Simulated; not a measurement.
# CsZrBr3, a composed functional: a self-consistent calculation at fixed positions

Program: an electronic-structure code (development build), plane waves with its own PAW datasets. The cell is a known structure type with other elements put in, at an estimated volume. It was generated, and needn't be a real material.

## Input

Lengths are in Å, energies in eV and positions fractional. Keys for the starting density, mixing and convergence are left out.

```yaml
crystal:
  lattice:
    - [5.524931, 0.0, 0.0]
    - [0.0, 5.524931, 0.0]
    - [0.0, 0.0, 5.524931]
  atoms:
    - { symbol: Cs, position: [0.0, 0.0, 0.0] }
    - { symbol: Zr, position: [0.5, 0.5, 0.5] }
    - { symbol: Br, position: [0.0, 0.5, 0.5] }
    - { symbol: Br, position: [0.5, 0.0, 0.5] }
    - { symbol: Br, position: [0.5, 0.5, 0.0] }
kpoints:
  mp_grid: { grid: [3, 3, 3], shift: [0.0, 0.0, 0.0] }
magnetization:
  spin_polarized: false
scf:
  occupations: { method: fermi_dirac, width: 0.1063 }
  lower_state_search: "off"
hamiltonian:
  pseudopotentials: { kind: paw }
  xc: { exchange: { slater: 0.11, rpw86: 0.89 }, correlation: lyp }
basis:
  ecutwfc: 420
```

## Result

- Free energy: -18295.9295 eV per cell, -3659.1859 eV per atom (its zero depends on the PAW datasets)
- Energy extrapolated to zero smearing: -18295.8184 eV per cell
- Valence electrons: 42
- k-points at the start of the run: 4
- Spin: not polarised

Electrons near each atom are the smooth valence density's integral over a sphere (radii in Å: Cs 1.40, Zr 1.40, Br 1.40). The spheres may overlap, only waves up to 11 Å⁻¹ are summed, and the values aren't ionic charges.

| Atom | Electrons |
|---|---|
| Cs 1 | 6.64 |
| Zr 2 | 10.01 |
| Br 3 | 6.15 |
| Br 4 | 6.15 |
| Br 5 | 6.15 |

Long-wave Fourier components of the smooth valence density, as the integral over the cell of the density times exp(-iG·r), in electrons:

| h k l | d, Å | Re | Im |
|---|---|---|---|
| 0 0 1 | 5.525 | -8.59 | 0.00 |
| 0 1 0 | 5.525 | -8.59 | 0.00 |
| 1 0 0 | 5.525 | -8.59 | 0.00 |
| 0 1 1 | 3.907 | 7.87 | 0.00 |
| 0 1 -1 | 3.907 | 7.87 | 0.00 |
| 1 0 1 | 3.907 | 7.87 | 0.00 |
| 1 0 -1 | 3.907 | 7.87 | 0.00 |
| 1 1 0 | 3.907 | 7.87 | 0.00 |
| 1 -1 0 | 3.907 | 7.87 | 0.00 |
| 1 1 1 | 3.190 | 6.60 | 0.00 |
| 1 1 -1 | 3.190 | 6.60 | 0.00 |
| 1 -1 1 | 3.190 | 6.60 | 0.00 |
| 1 -1 -1 | 3.190 | 6.60 | 0.00 |
| 0 0 2 | 2.763 | 15.1 | 0.00 |

This state isn't known to be the ground state.
